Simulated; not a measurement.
# Zn6Ge3La2, a composed functional: a self-consistent calculation at fixed positions

Program: an electronic-structure code (development build), plane waves with its own PAW datasets. The cell matches entry 1533546 of the Crystallography Open Database, at 1.024 times its volume per atom.

## Input

Lengths are in Å, energies in eV and positions fractional. Keys for the starting density, mixing and convergence are left out.

```yaml
crystal:
  lattice:
    - [7.769446, 0.0, 0.0]
    - [-3.884723, 6.728541, 0.0]
    - [0.0, 0.0, 4.182246]
  atoms:
    - { symbol: Zn, position: [0.188, 0.0, 0.0] }
    - { symbol: Zn, position: [0.812, 0.812, 0.0] }
    - { symbol: Zn, position: [0.0, 0.188, 0.0] }
    - { symbol: Ge, position: [0.3775, 0.0, 0.5] }
    - { symbol: Ge, position: [0.6225, 0.6225, 0.5] }
    - { symbol: Ge, position: [0.0, 0.3775, 0.5] }
    - { symbol: La, position: [0.3333, 0.6667, 0.0] }
    - { symbol: La, position: [0.6667, 0.3333, 0.0] }
    - { symbol: Zn, position: [0.7089, 0.0, 0.5] }
    - { symbol: Zn, position: [0.2911, 0.2911, 0.5] }
    - { symbol: Zn, position: [0.0, 0.7089, 0.5] }
kpoints:
  mp_grid: { grid: [3, 3, 4], shift: [0.0, 0.0, 0.5] }
magnetization:
  spin_polarized: false
scf:
  occupations: { method: cold, width: 0.1824 }
  lower_state_search: "off"
hamiltonian:
  pseudopotentials: { kind: paw }
  xc: { exchange: { rpw86: 0.46, rpbe: 0.54 }, correlation: pbe }
basis:
  ecutwfc: 420
```

## Result

- Free energy: -45517.7308 eV per cell, -4137.9755 eV per atom (its zero depends on the PAW datasets)
- Energy extrapolated to zero smearing: -45517.7298 eV per cell
- Valence electrons: 136
- k-points at the start of the run: 8
- Spin: not polarised

Electrons near each atom are the smooth valence density's integral over a sphere (radii in Å: Zn 1.40, Ge 1.40, La 1.40). The spheres may overlap, only waves up to 11 Å⁻¹ are summed, and the values aren't ionic charges.

| Atom | Electrons |
|---|---|
| Zn 1 | 11.41 |
| Zn 2 | 11.41 |
| Zn 3 | 11.41 |
| Ge 4 | 13.14 |
| Ge 5 | 13.14 |
| Ge 6 | 13.14 |
| La 7 | 8.19 |
| La 8 | 8.19 |
| Zn 9 | 11.21 |
| Zn 10 | 11.21 |
| Zn 11 | 11.21 |

Long-wave Fourier components of the smooth valence density, as its integral over the cell times exp(-iG·r), in electrons:

| h k l | d, Å | Re | Im |
|---|---|---|---|
| 1 0 0 | 6.729 | 10.5 | 0.00 |
| 0 1 0 | 6.729 | 10.5 | 0.00 |
| 1 -1 0 | 6.729 | 10.5 | 0.00 |
| 0 0 1 | 4.182 | -21.6 | 0.00 |
| 1 1 0 | 3.885 | -16.7 | -14.2 |
| 2 -1 0 | 3.885 | -16.7 | 14.2 |
| 1 -2 0 | 3.885 | -16.7 | -14.2 |
| 0 1 1 | 3.552 | 11.3 | 0.00 |
| 0 1 -1 | 3.552 | 11.3 | 0.00 |
| 1 0 1 | 3.552 | 11.3 | 0.00 |
| 1 0 -1 | 3.552 | 11.3 | 0.00 |
| 1 -1 1 | 3.552 | 11.3 | 0.00 |
| 1 -1 -1 | 3.552 | 11.3 | 0.00 |
| 2 0 0 | 3.364 | -4.20 | 0.00 |

This state isn't known to be the ground state.
